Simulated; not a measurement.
# Sb2NdNi2, r2SCAN: a self-consistent calculation at fixed positions

Program: an electronic-structure code (development build), plane waves with its own PAW datasets. The cell matches entry 1538980 of the Crystallography Open Database, at 1.003 times its volume per atom.

## Input

Lengths are in Å, energies in eV and positions fractional. Keys for the starting density, mixing and convergence are left out.

```yaml
crystal:
  lattice:
    - [0.0, 4.299763, 0.0]
    - [4.299763, 0.0, 0.0]
    - [2.149881, 2.149881, -4.957992]
  atoms:
    - { symbol: Sb, position: [0.375, 0.375, 0.25] }
    - { symbol: Sb, position: [0.625, 0.625, 0.75] }
    - { symbol: Nd, position: [0.0, 0.0, 0.0] }
    - { symbol: Ni, position: [0.75, 0.25, 0.5] }
    - { symbol: Ni, position: [0.25, 0.75, 0.5] }
kpoints:
  mp_grid: { grid: [5, 5, 4], shift: [0.5, 0.5, 0.5] }
magnetization:
  spin_polarized: false
scf:
  occupations: { method: fermi_dirac }
  lower_state_search: standard
hamiltonian:
  pseudopotentials: { kind: paw }
  xc: r2scan
basis:
  ecutwfc: 500
```

## Result

- Free energy: -32033.6896 eV per cell, -6406.7379 eV per atom (its zero depends on the PAW datasets)
- Energy extrapolated to zero smearing: -32033.5015 eV per cell
- Valence electrons: 80
- k-points at the start of the run: 50 (the crystal's symmetry wasn't imposed)
- Spin: not polarised

Electrons near each atom are the smooth valence density's integral over a sphere (radii in Å: Sb 1.40, Nd 1.40, Ni 1.38). The spheres may overlap, only waves up to 11 Å⁻¹ are summed, and the values aren't ionic charges.

| Atom | Electrons |
|---|---|
| Sb 1 | 13.62 |
| Sb 2 | 13.62 |
| Nd 3 | 11.58 |
| Ni 4 | 17.91 |
| Ni 5 | 17.91 |

Long-wave Fourier components of the smooth valence density, as its integral over the cell times exp(-iG·r), in electrons:

| h k l | d, Å | Re | Im |
|---|---|---|---|
| 0 0 1 | 4.958 | -22.1 | 0.00 |
| 0 1 0 | 3.945 | -6.54 | 0.00 |
| 1 0 0 | 3.945 | -6.53 | 0.00 |
| 0 1 1 | 3.945 | -6.54 | 0.00 |
| 1 0 1 | 3.945 | -6.53 | 0.00 |
| 1 -1 0 | 3.040 | -3.01 | 0.00 |
| 1 1 1 | 3.040 | -3.01 | 0.00 |
| 0 1 -1 | 2.620 | 16.5 | 0.00 |
| 1 0 -1 | 2.620 | 16.5 | 0.00 |
| 0 1 2 | 2.620 | 16.5 | 0.00 |
| 1 0 2 | 2.620 | 16.5 | 0.00 |
| 1 1 0 | 2.592 | 30.6 | 0.00 |
| 1 -1 1 | 2.592 | 30.6 | 0.00 |
| 1 -1 -1 | 2.592 | 30.6 | 0.00 |

This state isn't known to be the ground state.
